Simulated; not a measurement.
# Ge2NdRh2, PBE: a self-consistent calculation at fixed positions

Program: an electronic-structure code (development build), plane waves with its own PAW datasets. The cell is a known structure type with other elements put in, at an estimated volume. It was generated, and needn't be a real material.

## Input

Lengths are in Å, energies in eV and positions fractional. Keys for the starting density, mixing and convergence are left out.

```yaml
crystal:
  lattice:
    - [0.0, 4.28802515, 0.0]
    - [4.28802515, 0.0, 0.0]
    - [2.14401207, 2.14401207, -5.08987487]
  atoms:
    - { symbol: Ge, position: [0.375, 0.375, 0.25] }
    - { symbol: Ge, position: [0.625, 0.625, 0.75] }
    - { symbol: Nd, position: [0.0, 0.0, 0.0] }
    - { symbol: Rh, position: [0.75, 0.25, 0.5] }
    - { symbol: Rh, position: [0.25, 0.75, 0.5] }
kpoints:
  mp_grid: { grid: [5, 5, 4], shift: [0.5, 0.5, 0.5] }
magnetization:
  spin_polarized: true
scf:
  occupations: { method: fermi_dirac }
hamiltonian:
  pseudopotentials: { kind: paw }
  xc: pbe
basis:
  ecutwfc: 420
```

## Result

- Free energy: -28731.0366 eV per cell, -5746.2073 eV per atom (its zero depends on the PAW datasets)
- Energy extrapolated to zero smearing: -28730.9422 eV per cell
- Valence electrons: 76
- k-points at the start of the run: 30
- Spin: collinear
- Total spin moment of the cell: about 3.5 μB

Electrons near each atom are the smooth valence density's integral over a sphere (radii in Å: Ge 1.40, Nd 1.40, Rh 1.40). The spheres may overlap, only waves up to 11 Å⁻¹ are summed, and the values aren't ionic charges. The spin moments are the program's own, from other spheres that don't overlap.

| Atom | Electrons | Spin moment, μB |
|---|---|---|
| Ge 1 | 13.32 | 0.00 |
| Ge 2 | 13.32 | 0.00 |
| Nd 3 | 11.51 | 3.33 |
| Rh 4 | 16.37 | 0.00 |
| Rh 5 | 16.37 | 0.00 |

Long-wave Fourier components of the smooth valence density, as its integral over the cell times exp(-iG·r), in electrons:

| h k l | d, Å | Re | Im |
|---|---|---|---|
| 0 0 1 | 5.090 | -18.3 | 0.00 |
| 0 1 0 | 3.952 | -6.92 | 0.00 |
| 0 1 1 | 3.952 | -6.92 | 0.00 |
| 1 0 0 | 3.952 | -6.92 | 0.00 |
| 1 0 1 | 3.952 | -6.92 | 0.00 |
| 1 1 1 | 3.032 | 4.42 | 0.00 |
| 1 -1 0 | 3.032 | 4.43 | 0.00 |
| 0 1 2 | 2.661 | 18.3 | 0.00 |
| 1 0 2 | 2.661 | 18.3 | 0.00 |
| 0 1 -1 | 2.661 | 18.3 | 0.00 |
| 1 0 -1 | 2.661 | 18.3 | 0.00 |
| 1 1 2 | 2.605 | 24.1 | 0.00 |
| 1 -1 1 | 2.605 | 24.1 | 0.00 |
| 1 -1 -1 | 2.605 | 24.1 | 0.00 |

This state isn't known to be the ground state. An open f shell has many self-consistent states, and a run often ends in a higher one.
